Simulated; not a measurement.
# Ge2Zn2S8Li4, a composed functional: a self-consistent calculation at fixed positions

Program: an electronic-structure code (development build), plane waves with its own PAW datasets. The cell is disordered. It was generated, and needn't be a real material. It carries a charge of -1 e.

## Input

Lengths are in Å, energies in eV and positions fractional. Keys for the starting density, mixing and convergence are left out.

```yaml
crystal:
  lattice:
    - [7.183773, -1.04005, 0.263916]
    - [0.853985, 7.90635, -0.77632]
    - [0.090405, -0.439066, 5.938946]
  atoms:
    - { symbol: Ge, position: [0.125904, 0.874256, 0.747865] }
    - { symbol: Ge, position: [0.395812, 0.828476, 0.381901] }
    - { symbol: Zn, position: [0.545338, 0.332198, 0.16019] }
    - { symbol: Zn, position: [0.03458, 0.899693, 0.225521] }
    - { symbol: S, position: [0.952762, 0.343629, 0.115139] }
    - { symbol: S, position: [0.789823, 0.809966, 0.558327] }
    - { symbol: S, position: [0.264659, 0.312269, 0.881111] }
    - { symbol: S, position: [0.126146, 0.586284, 0.37429] }
    - { symbol: S, position: [0.666702, 0.331799, 0.734175] }
    - { symbol: S, position: [0.770836, 0.511109, 0.440527] }
    - { symbol: S, position: [0.998938, 0.487083, 0.754667] }
    - { symbol: S, position: [0.458337, 0.882512, 0.945761] }
    - { symbol: Li, position: [0.207187, 0.232097, 0.388541] }
    - { symbol: Li, position: [0.793125, 0.059882, 0.902048] }
    - { symbol: Li, position: [0.417581, 0.568861, 0.65972] }
    - { symbol: Li, position: [0.68784, 0.074747, 0.375439] }
kpoints:
  mp_grid: { grid: [3, 3, 3], shift: [0.5, 0.0, 0.5] }
magnetization:
  spin_polarized: false
scf:
  occupations: { method: fermi_dirac }
  lower_state_search: "off"
hamiltonian:
  pseudopotentials: { kind: paw }
  xc: { exchange: { b88: 0.87, rpw86: 0.13 }, correlation: vwn5 }
total_charge: -1
basis:
  ecutwfc: 420
```

## Result

- Free energy: -23633.3964 eV per cell, -1477.0873 eV per atom (its zero depends on the PAW datasets)
- Energy extrapolated to zero smearing: -23633.2678 eV per cell
- Valence electrons: 113
- k-points at the start of the run: 14
- Spin: not polarised

Electrons near each atom are the smooth valence density's integral over a sphere (radii in Å: Ge 1.40, Zn 1.40, S 1.32, Li 1.40). The spheres may overlap, only waves up to 11 Å⁻¹ are summed, and the values aren't ionic charges.

| Atom | Electrons |
|---|---|
| Ge 1 | 12.57 |
| Ge 2 | 12.62 |
| Zn 3 | 11.06 |
| Zn 4 | 11.02 |
| S 5 | 5.23 |
| S 6 | 5.29 |
| S 7 | 5.16 |
| S 8 | 5.23 |
| S 9 | 5.24 |
| S 10 | 5.25 |
| S 11 | 5.11 |
| S 12 | 5.21 |
| Li 13 | 2.35 |
| Li 14 | 2.55 |
| Li 15 | 2.46 |
| Li 16 | 2.46 |

Long-wave Fourier components of the smooth valence density, as the integral over the cell of the density times exp(-iG·r), in electrons:

| h k l | d, Å | Re | Im |
|---|---|---|---|
| 0 1 0 | 7.873 | 4.80 | 11.2 |
| 1 0 0 | 7.246 | 4.72 | -9.18 |
| 0 0 1 | 5.862 | -5.68 | -7.38 |
| 1 -1 0 | 5.412 | -10.7 | -19.1 |
| 1 1 0 | 5.255 | 19.3 | -0.69 |
| 0 1 -1 | 5.128 | 2.53 | -17.5 |
| 1 0 1 | 4.688 | 1.89 | 7.24 |
| 1 0 -1 | 4.438 | -1.34 | -7.54 |
| 0 1 1 | 4.367 | -1.02 | -19.2 |
| 1 -1 1 | 4.327 | 5.02 | -1.59 |
| 1 1 -1 | 4.057 | 3.10 | 10.4 |
| 0 2 0 | 3.936 | -5.50 | 44.9 |
| 1 1 1 | 3.783 | 3.48 | 3.23 |
| 1 -1 -1 | 3.699 | 5.05 | -3.75 |

This state isn't known to be the ground state.
